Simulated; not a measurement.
# Lu2O6Ge2, Hartree-Fock: a self-consistent calculation at fixed positions

Program: an electronic-structure code (development build), plane waves with its own PAW datasets. The cell is a known structure type with other elements put in, at an estimated volume. It was generated, and needn't be a real material.

## Input

Lengths are in Å, energies in eV and positions fractional. Keys for the starting density, mixing and convergence are left out.

```yaml
crystal:
  lattice:
    - [2.614563, 4.528551, 0.0]
    - [-2.614563, 4.528551, 0.0]
    - [-2.614563, 1.509513, 5.749028]
  atoms:
    - { symbol: Lu, position: [0.0, 0.0, 0.0] }
    - { symbol: Lu, position: [0.5, 0.0, 0.5] }
    - { symbol: O, position: [0.9713, 0.7787, 0.75] }
    - { symbol: O, position: [0.25, 0.2213, 0.75] }
    - { symbol: O, position: [0.5287, 0.5, 0.75] }
    - { symbol: O, position: [0.0287, 0.2213, 0.25] }
    - { symbol: O, position: [0.75, 0.7787, 0.25] }
    - { symbol: O, position: [0.4713, 0.5, 0.25] }
    - { symbol: Ge, position: [0.25, 0.5, 0.75] }
    - { symbol: Ge, position: [0.75, 0.5, 0.25] }
kpoints:
  mp_grid: { grid: [3, 3, 2], shift: [0, 0, 0] }
magnetization:
  spin_polarized: false
scf:
  occupations: { method: methfessel_paxton, width: 0.0747 }
hamiltonian:
  pseudopotentials: { kind: paw }
  xc: hf
basis:
  ecutwfc: 420
```

## Result

The hybrid ran on the mesh above. Its free energy and density were then corrected to a 4×5×3 mesh, by adding the change that a PBE run showed between the two meshes.

- Free energy: -41079.5354 eV per cell, -4107.9535 eV per atom (its zero depends on the PAW datasets)
- Valence electrons: 114
- k-points at the start of the run: 8
- Spin: not polarised

Electrons near each atom are the smooth valence density's integral over a sphere (radii in Å: Lu 1.40, O 0.95, Ge 1.40). The spheres may overlap, only waves up to 11 Å⁻¹ are summed, and the values aren't ionic charges.

| Atom | Electrons |
|---|---|
| Lu 1 | 22.56 |
| Lu 2 | 22.56 |
| O 3 | 6.22 |
| O 4 | 6.22 |
| O 5 | 6.22 |
| O 6 | 6.22 |
| O 7 | 6.22 |
| O 8 | 6.22 |
| Ge 9 | 18.47 |
| Ge 10 | 18.47 |

Long-wave Fourier components of the smooth valence density, as its integral over the cell times exp(-iG·r), in electrons:

| h k l | d, Å | Re | Im |
|---|---|---|---|
| 1 0 -1 | 4.009 | 10.6 | 0.00 |
| 1 1 1 | 4.009 | 10.6 | 0.00 |
| 0 1 0 | 4.009 | 10.8 | 0.00 |
| 1 0 1 | 3.123 | 60.3 | 0.00 |
| 1 1 -1 | 3.123 | 60.3 | 0.00 |
| 0 1 2 | 3.123 | 60.4 | 0.00 |
| 0 0 2 | 2.874 | -12.2 | 0.00 |
| 2 1 0 | 2.615 | 38.0 | 0.00 |
| 1 2 1 | 2.615 | 38.1 | 0.00 |
| 1 -1 -1 | 2.615 | 38.1 | 0.00 |
| 2 1 1 | 2.380 | -18.1 | 0.00 |
| 2 1 -1 | 2.380 | 18.1 | 0.00 |
| 1 2 0 | 2.380 | -18.0 | 0.00 |
| 1 2 2 | 2.380 | 18.1 | 0.00 |

This state isn't known to be the ground state.
